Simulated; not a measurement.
# Sr2Ag2As2, revPBE: a self-consistent calculation at fixed positions

Program: an electronic-structure code (development build), plane waves with its own PAW datasets. The cell is disordered. It was generated, and needn't be a real material.

## Input

Lengths are in Å, energies in eV and positions fractional. Keys for the starting density, mixing and convergence are left out.

```yaml
crystal:
  lattice:
    - [6.093978, 0.121107, 0.326695]
    - [-0.647741, 5.160369, -1.030919]
    - [-0.103591, -1.168425, 5.353381]
  atoms:
    - { symbol: Sr, position: [0.001396, 0.622119, 0.123032] }
    - { symbol: Sr, position: [0.539775, 0.204375, 0.207536] }
    - { symbol: Ag, position: [0.254838, 0.784469, 0.67649] }
    - { symbol: Ag, position: [0.71533, 0.97052, 0.613185] }
    - { symbol: As, position: [0.167804, 0.238784, 0.594612] }
    - { symbol: As, position: [0.538388, 0.581427, 0.909684] }
kpoints:
  mp_grid: { grid: [3, 4, 4], shift: [0.5, 0.5, 0.0] }
magnetization:
  spin_polarized: false
scf:
  occupations: { method: cold, width: 0.0543 }
  lower_state_search: "off"
hamiltonian:
  pseudopotentials: { kind: paw }
  xc: revpbe
basis:
  ecutwfc: 420
```

## Result

- Free energy: -32013.0306 eV per cell, -5335.5051 eV per atom (its zero depends on the PAW datasets)
- Energy extrapolated to zero smearing: -32013.0306 eV per cell
- Valence electrons: 88
- k-points at the start of the run: 24
- Spin: not polarised

Electrons near each atom are the smooth valence density's integral over a sphere (radii in Å: Sr 1.40, Ag 1.40, As 1.40). The spheres may overlap, only waves up to 11 Å⁻¹ are summed, and the values aren't ionic charges.

| Atom | Electrons |
|---|---|
| Sr 1 | 8.06 |
| Sr 2 | 8.08 |
| Ag 3 | 18.05 |
| Ag 4 | 17.97 |
| As 5 | 13.97 |
| As 6 | 13.99 |

Long-wave Fourier components of the smooth valence density, as the integral over the cell of the density times exp(-iG·r), in electrons:

| h k l | d, Å | Re | Im |
|---|---|---|---|
| 1 0 0 | 6.064 | -10.4 | -6.98 |
| 0 0 1 | 5.034 | -12.4 | 27.4 |
| 0 1 0 | 4.841 | 6.07 | 10.4 |
| 0 1 -1 | 4.483 | -11.2 | -1.15 |
| 1 -1 0 | 4.005 | -0.59 | 11.0 |
| 1 0 -1 | 3.906 | -18.3 | 10.5 |
| 1 0 1 | 3.841 | 0.17 | 2.92 |
| 1 -1 1 | 3.765 | -15.4 | -11.0 |
| 1 1 0 | 3.594 | 2.74 | 5.11 |
| 1 1 -1 | 3.463 | -0.36 | -15.9 |
| 2 0 0 | 3.032 | -11.7 | -20.4 |
| 0 1 1 | 2.955 | -31.9 | 13.4 |
| 1 -1 -1 | 2.741 | 18.1 | -15.1 |
| 0 1 -2 | 2.714 | -3.52 | 14.3 |

This state isn't known to be the ground state.
